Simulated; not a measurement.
# S6Ge2Hg2, B3LYP: a self-consistent calculation at fixed positions

Program: an electronic-structure code (development build), plane waves with its own PAW datasets. The cell is a known structure type with other elements put in, then strained and with its atoms displaced. It was generated, and needn't be a real material.

## Input

Lengths are in Å, energies in eV and positions fractional. Keys for the starting density, mixing and convergence are left out.

```yaml
crystal:
  lattice:
    - [6.281404, -0.164851, 0.190378]
    - [-3.208759, 5.574071, 0.031107]
    - [-1.684328, -1.766411, 6.389663]
  atoms:
    - { symbol: S, position: [0.082843, 0.332334, 0.189684] }
    - { symbol: S, position: [0.917736, 0.656872, 0.812092] }
    - { symbol: S, position: [0.280187, 0.263801, 0.737221] }
    - { symbol: S, position: [0.688302, 0.735537, 0.256791] }
    - { symbol: S, position: [0.490638, 0.144886, 0.278093] }
    - { symbol: S, position: [0.506101, 0.849391, 0.704643] }
    - { symbol: Ge, position: [0.435835, 0.425984, 0.326284] }
    - { symbol: Ge, position: [0.537741, 0.561105, 0.689141] }
    - { symbol: Hg, position: [0.8825, 0.239801, 0.662619] }
    - { symbol: Hg, position: [0.097975, 0.730924, 0.337186] }
kpoints:
  mp_grid: { grid: [2, 2, 2], shift: [0, 0, 0] }
magnetization:
  spin_polarized: false
scf:
  occupations: { method: fermi_dirac, width: 0.0253 }
hamiltonian:
  pseudopotentials: { kind: paw }
  xc: b3lyp
basis:
  ecutwfc: 420
```

## Result

The hybrid ran on the mesh above. Its free energy and density were then corrected to a 4×4×3 mesh, by adding the change that a BLYP run showed between the two meshes.

- Free energy: -41702.5814 eV per cell, -4170.2581 eV per atom (its zero depends on the PAW datasets)
- Valence electrons: 104
- k-points at the start of the run: 8
- Spin: not polarised

Electrons near each atom are the smooth valence density's integral over a sphere (radii in Å: S 1.32, Ge 1.40, Hg 1.40). The spheres may overlap, only waves up to 11 Å⁻¹ are summed, and the values aren't ionic charges.

| Atom | Electrons |
|---|---|
| S 1 | 5.60 |
| S 2 | 5.42 |
| S 3 | 5.78 |
| S 4 | 5.54 |
| S 5 | 5.49 |
| S 6 | 5.63 |
| Ge 7 | 14.31 |
| Ge 8 | 14.39 |
| Hg 9 | 18.59 |
| Hg 10 | 18.47 |

Long-wave Fourier components of the smooth valence density, as its integral over the cell times exp(-iG·r), in electrons:

| h k l | d, Å | Re | Im |
|---|---|---|---|
| 0 0 1 | 6.478 | -28.1 | 0.29 |
| 1 -1 0 | 5.528 | 5.66 | 2.61 |
| 0 1 0 | 5.319 | -23.0 | -1.01 |
| 1 0 0 | 5.106 | -0.35 | -0.63 |
| 1 0 -1 | 4.789 | 21.0 | 1.58 |
| 0 1 -1 | 4.724 | -7.36 | -0.78 |
| 1 -1 -1 | 4.372 | 21.5 | -2.03 |
| 1 -1 1 | 4.056 | -17.8 | -0.09 |
| 0 1 1 | 3.688 | 18.5 | 1.77 |
| 1 0 1 | 3.518 | -17.4 | -0.73 |
| 0 0 2 | 3.239 | -40.5 | 0.51 |
| 1 0 -2 | 3.219 | -10.7 | -0.42 |
| 1 -2 0 | 3.198 | -38.8 | 2.70 |
| 0 1 -2 | 3.132 | 30.4 | 3.50 |

This state isn't known to be the ground state.
